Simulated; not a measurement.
# TiS2O8, r2SCAN: a self-consistent calculation at fixed positions

Program: an electronic-structure code (development build), plane waves with its own PAW datasets. The cell is a known structure type with other elements put in, at an estimated volume. It was generated, and needn't be a real material.

## Input

Lengths are in Å, energies in eV and positions fractional. Keys for the starting density, mixing and convergence are left out.

```yaml
crystal:
  lattice:
    - [-1.82738676, 3.19742822, 3.56659195]
    - [3.65477253, 0.0, 0.0]
    - [1.82738676, 3.19742822, -3.56659195]
  atoms:
    - { symbol: Ti, position: [0.0, 0.0, 0.0] }
    - { symbol: S, position: [0.381, 0.881, 0.619] }
    - { symbol: S, position: [0.619, 0.119, 0.381] }
    - { symbol: O, position: [0.683, 0.0, 0.683] }
    - { symbol: O, position: [0.317, 0.0, 0.317] }
    - { symbol: O, position: [0.264, 0.434, 0.736] }
    - { symbol: O, position: [0.264, 0.094, 0.736] }
    - { symbol: O, position: [0.736, 0.906, 0.264] }
    - { symbol: O, position: [0.736, 0.566, 0.264] }
    - { symbol: O, position: [0.901, 0.401, 0.099] }
    - { symbol: O, position: [0.099, 0.599, 0.901] }
kpoints:
  mp_grid: { grid: [4, 6, 4], shift: [0.5, 0.5, 0.5] }
magnetization:
  spin_polarized: false
scf:
  occupations: { method: fermi_dirac }
  lower_state_search: "off"
hamiltonian:
  pseudopotentials: { kind: paw }
  xc: r2scan
basis:
  ecutwfc: 500
```

## Result

- Free energy: -8807.5020 eV per cell, -800.6820 eV per atom (its zero depends on the PAW datasets)
- Energy extrapolated to zero smearing: -8807.4180 eV per cell
- Valence electrons: 72
- k-points at the start of the run: 30
- Spin: not polarised

Electrons near each atom are the smooth valence density's integral over a sphere (radii in Å: Ti 1.40, S 1.32, O 0.95). The spheres may overlap, only waves up to 11 Å⁻¹ are summed, and the values aren't ionic charges.

| Atom | Electrons |
|---|---|
| Ti 1 | 12.91 |
| S 2 | 11.98 |
| S 3 | 11.98 |
| O 4 | 6.50 |
| O 5 | 6.50 |
| O 6 | 6.66 |
| O 7 | 6.66 |
| O 8 | 6.66 |
| O 9 | 6.66 |
| O 10 | 6.18 |
| O 11 | 6.18 |

Long-wave Fourier components of the smooth valence density, as its integral over the cell times exp(-iG·r), in electrons:

| h k l | d, Å | Re | Im |
|---|---|---|---|
| 0 0 1 | 4.762 | 6.11 | 0.00 |
| 1 0 0 | 4.762 | 6.11 | 0.00 |
| 1 0 -1 | 3.567 | 3.04 | 0.00 |
| 0 1 0 | 3.253 | 12.8 | 0.00 |
| 1 -1 -1 | 3.253 | 12.8 | 0.00 |
| 1 0 1 | 3.197 | 34.5 | 0.00 |
| 0 1 1 | 3.173 | -2.11 | 0.00 |
| 1 -1 0 | 3.173 | -2.11 | 0.00 |
| 0 0 2 | 2.381 | -10.5 | 0.00 |
| 2 0 0 | 2.381 | -10.5 | 0.00 |
| 1 -1 -2 | 2.371 | -6.42 | 0.00 |
| 2 -1 -1 | 2.371 | -6.42 | 0.00 |
| 0 1 -1 | 2.371 | -6.42 | 0.00 |
| 1 1 0 | 2.371 | -6.42 | 0.00 |

This state isn't known to be the ground state.
